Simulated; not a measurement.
# Ti2O2Cl2, PBE: a self-consistent calculation at fixed positions

Program: an electronic-structure code (development build), plane waves with its own PAW datasets. The cell is a known structure type with other elements put in, at an estimated volume. It was generated, and needn't be a real material.

## Input

Lengths are in Å, energies in eV and positions fractional. Keys for the starting density, mixing and convergence are left out.

```yaml
crystal:
  lattice:
    - [3.671778, 0.0, 0.0]
    - [0.0, 3.380906, 0.0]
    - [0.0, 0.0, 8.2695]
  atoms:
    - { symbol: Ti, position: [0.25, 0.75, 0.1108] }
    - { symbol: Ti, position: [0.75, 0.25, 0.8892] }
    - { symbol: O, position: [0.25, 0.25, 0.945] }
    - { symbol: O, position: [0.75, 0.75, 0.055] }
    - { symbol: Cl, position: [0.25, 0.25, 0.328] }
    - { symbol: Cl, position: [0.75, 0.75, 0.672] }
kpoints:
  mp_grid: { grid: [5, 5, 2], shift: [0.0, 0.0, 0.0] }
magnetization:
  spin_polarized: false
scf:
  occupations: { method: cold, width: 0.2818 }
  lower_state_search: "off"
hamiltonian:
  pseudopotentials: { kind: paw }
  xc: pbe
basis:
  ecutwfc: 420
```

## Result

- Free energy: -8301.5961 eV per cell, -1383.5993 eV per atom (its zero depends on the PAW datasets)
- Energy extrapolated to zero smearing: -8301.5719 eV per cell
- Valence electrons: 50
- k-points at the start of the run: 18
- Spin: not polarised

Electrons near each atom are the smooth valence density's integral over a sphere (radii in Å: Ti 1.40, O 0.95, Cl 1.28). The spheres may overlap, only waves up to 11 Å⁻¹ are summed, and the values aren't ionic charges.

| Atom | Electrons |
|---|---|
| Ti 1 | 11.52 |
| Ti 2 | 11.52 |
| O 3 | 5.81 |
| O 4 | 5.81 |
| Cl 5 | 6.23 |
| Cl 6 | 6.23 |

Long-wave Fourier components of the smooth valence density, as its integral over the cell times exp(-iG·r), in electrons:

| h k l | d, Å | Re | Im |
|---|---|---|---|
| 0 0 1 | 8.270 | 21.7 | 0.00 |
| 0 0 2 | 4.135 | 5.65 | 0.00 |
| 1 0 1 | 3.356 | -13.9 | 0.00 |
| 1 0 -1 | 3.356 | 13.9 | 0.00 |
| 0 1 1 | 3.130 | 6.06 | 0.00 |
| 0 1 -1 | 3.130 | -6.06 | 0.00 |
| 0 0 3 | 2.756 | 3.79 | 0.00 |
| 1 0 2 | 2.745 | -2.93 | 0.00 |
| 1 0 -2 | 2.745 | 2.93 | 0.00 |
| 0 1 2 | 2.617 | 22.5 | 0.00 |
| 0 1 -2 | 2.617 | -22.5 | 0.00 |
| 1 1 0 | 2.487 | -0.47 | 0.00 |
| 1 -1 0 | 2.487 | 0.47 | 0.00 |
| 1 1 1 | 2.382 | 4.15 | 0.00 |

This state isn't known to be the ground state.
